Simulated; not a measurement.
# AsH3, PBEsol: a self-consistent calculation at fixed positions

Program: an electronic-structure code (development build), plane waves with its own PAW datasets. The system is an isolated atom, molecule or cluster in a periodic box.

## Input

Lengths are in Å, energies in eV and positions fractional. Keys for the starting density, mixing and convergence are left out.

```yaml
crystal:
  lattice:
    - [10.04598, 0.0, 0.0]
    - [0.0, 9.640923, 0.0]
    - [0.0, 0.0, 9.246199]
  atoms:
    - { symbol: As, position: [0.466198847, 0.432431531, 0.572115189] }
    - { symbol: H, position: [0.393820049, 0.410366136, 0.427884811] }
    - { symbol: H, position: [0.455189965, 0.589633864, 0.57210329] }
    - { symbol: H, position: [0.606179951, 0.423863663, 0.507420117] }
kpoints:
  mp_grid: { grid: [1, 1, 1], shift: [0.0, 0.0, 0.0] }
magnetization:
  spin_polarized: false
scf:
  occupations: { method: fermi_dirac }
  lower_state_search: "off"
hamiltonian:
  pseudopotentials: { kind: paw }
  xc: pbesol
total_charge: 1
basis:
  ecutwfc: 420
```

## Result

- Free energy: -4851.3123 eV per cell, -1212.8281 eV per atom (its zero depends on the PAW datasets)
- Energy extrapolated to zero smearing: -4851.2430 eV per cell
- Valence electrons: 17
- k-points at the start of the run: 1
- Spin: not polarised

Electrons near each atom are the smooth valence density's integral over a sphere (radii in Å: As 1.40, H 0.66). The spheres may overlap, only waves up to 11 Å⁻¹ are summed, and the values aren't ionic charges.

| Atom | Electrons |
|---|---|
| As 1 | 14.18 |
| H 2 | 0.63 |
| H 3 | 0.64 |
| H 4 | 0.63 |

Long-wave Fourier components of the smooth valence density, as its integral over the cell times exp(-iG·r), in electrons:

| h k l | d, Å | Re | Im |
|---|---|---|---|
| 1 0 0 | 10.046 | -15.7 | -3.14 |
| 0 1 0 | 9.641 | -14.8 | -6.04 |
| 0 0 1 | 9.246 | -14.8 | 6.02 |
| 1 1 0 | 6.956 | 12.6 | 8.29 |
| 1 -1 0 | 6.956 | 14.7 | -2.84 |
| 1 0 1 | 6.803 | 14.7 | -3.05 |
| 1 0 -1 | 6.803 | 12.6 | 8.40 |
| 0 1 1 | 6.673 | 14.8 | -0.02 |
| 0 1 -1 | 6.673 | 10.9 | 10.6 |
| 1 1 1 | 5.559 | -13.8 | -2.44 |
| 1 1 -1 | 5.559 | -8.14 | -11.9 |
| 1 -1 1 | 5.559 | -11.8 | 7.87 |
| 1 -1 -1 | 5.559 | -13.8 | -2.81 |
| 2 0 0 | 5.023 | 12.4 | 5.50 |

This state isn't known to be the ground state.
